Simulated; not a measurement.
# Sr2SbMnO5N, a composed functional: a self-consistent calculation at fixed positions

Program: an electronic-structure code (development build), plane waves with its own PAW datasets. The cell is a crystal's, with a point defect. It was generated, and needn't be a real material.

## Input

Lengths are in Å, energies in eV and positions fractional. Keys for the starting density, mixing and convergence are left out.

```yaml
crystal:
  lattice:
    - [0.007874, 5.301479, 0.05341]
    - [5.576241, 0.007874, 0.154725]
    - [2.679513, 2.615827, -3.837791]
  atoms:
    - { symbol: Sr, position: [0.266294, 0.774182, 0.49722] }
    - { symbol: Sr, position: [0.761927, 0.25971, 0.475196] }
    - { symbol: Sb, position: [0.990262, 0.998897, 0.00688] }
    - { symbol: Mn, position: [0.521255, 0.511988, 0.990249] }
    - { symbol: O, position: [0.757054, 0.77953, 0.449424] }
    - { symbol: "N", position: [0.226723, 0.22285, 0.532719] }
    - { symbol: O, position: [0.246761, 0.263143, 0.94934] }
    - { symbol: O, position: [0.263028, 0.776304, 0.947357] }
    - { symbol: O, position: [0.794647, 0.807972, 0.920744] }
    - { symbol: O, position: [0.802992, 0.245312, 0.954473] }
kpoints:
  mp_grid: { grid: [4, 4, 5], shift: [0.0, 0.0, 0.5] }
magnetization:
  spin_polarized: false
scf:
  occupations: { method: fermi_dirac }
  lower_state_search: "off"
hamiltonian:
  pseudopotentials: { kind: paw }
  xc: { exchange: { rpbe: 0.64, b88: 0.36 }, correlation: lyp }
basis:
  ecutwfc: 420
```

## Result

- Free energy: -20734.9966 eV per cell, -2073.4997 eV per atom (its zero depends on the PAW datasets)
- Energy extrapolated to zero smearing: -20734.8543 eV per cell
- Valence electrons: 85
- k-points at the start of the run: 42
- Spin: not polarised

Electrons near each atom are the smooth valence density's integral over a sphere (radii in Å: Sr 1.40, Sb 1.40, Mn 1.40, O 0.95, N 1.02). The spheres may overlap, only waves up to 11 Å⁻¹ are summed, and the values aren't ionic charges.

| Atom | Electrons |
|---|---|
| Sr 1 | 8.16 |
| Sr 2 | 8.12 |
| Sb 3 | 16.11 |
| Mn 4 | 14.66 |
| O 5 | 5.93 |
| N 6 | 4.94 |
| O 7 | 5.85 |
| O 8 | 5.81 |
| O 9 | 5.88 |
| O 10 | 5.99 |

Long-wave Fourier components of the smooth valence density, as its integral over the cell times exp(-iG·r), in electrons:

| h k l | d, Å | Re | Im |
|---|---|---|---|
| 0 1 0 | 4.672 | 3.87 | 1.47 |
| 1 0 0 | 4.438 | 2.52 | 2.84 |
| 0 1 1 | 4.431 | -0.52 | -0.86 |
| 1 0 1 | 4.357 | 3.85 | 0.61 |
| 0 0 1 | 3.937 | 20.4 | 5.64 |
| 1 1 1 | 3.844 | 19.4 | 0.53 |
| 1 -1 0 | 3.836 | 19.4 | 2.65 |
| 1 1 0 | 2.826 | 19.6 | -2.61 |
| 0 2 1 | 2.785 | 17.0 | -3.12 |
| 1 -1 1 | 2.781 | 18.7 | 2.49 |
| 1 -1 -1 | 2.714 | 18.9 | 0.32 |
| 1 1 2 | 2.680 | 18.8 | -3.53 |
| 2 0 1 | 2.650 | 16.1 | -1.18 |
| 0 1 -1 | 2.427 | -2.00 | -0.72 |

This state isn't known to be the ground state.
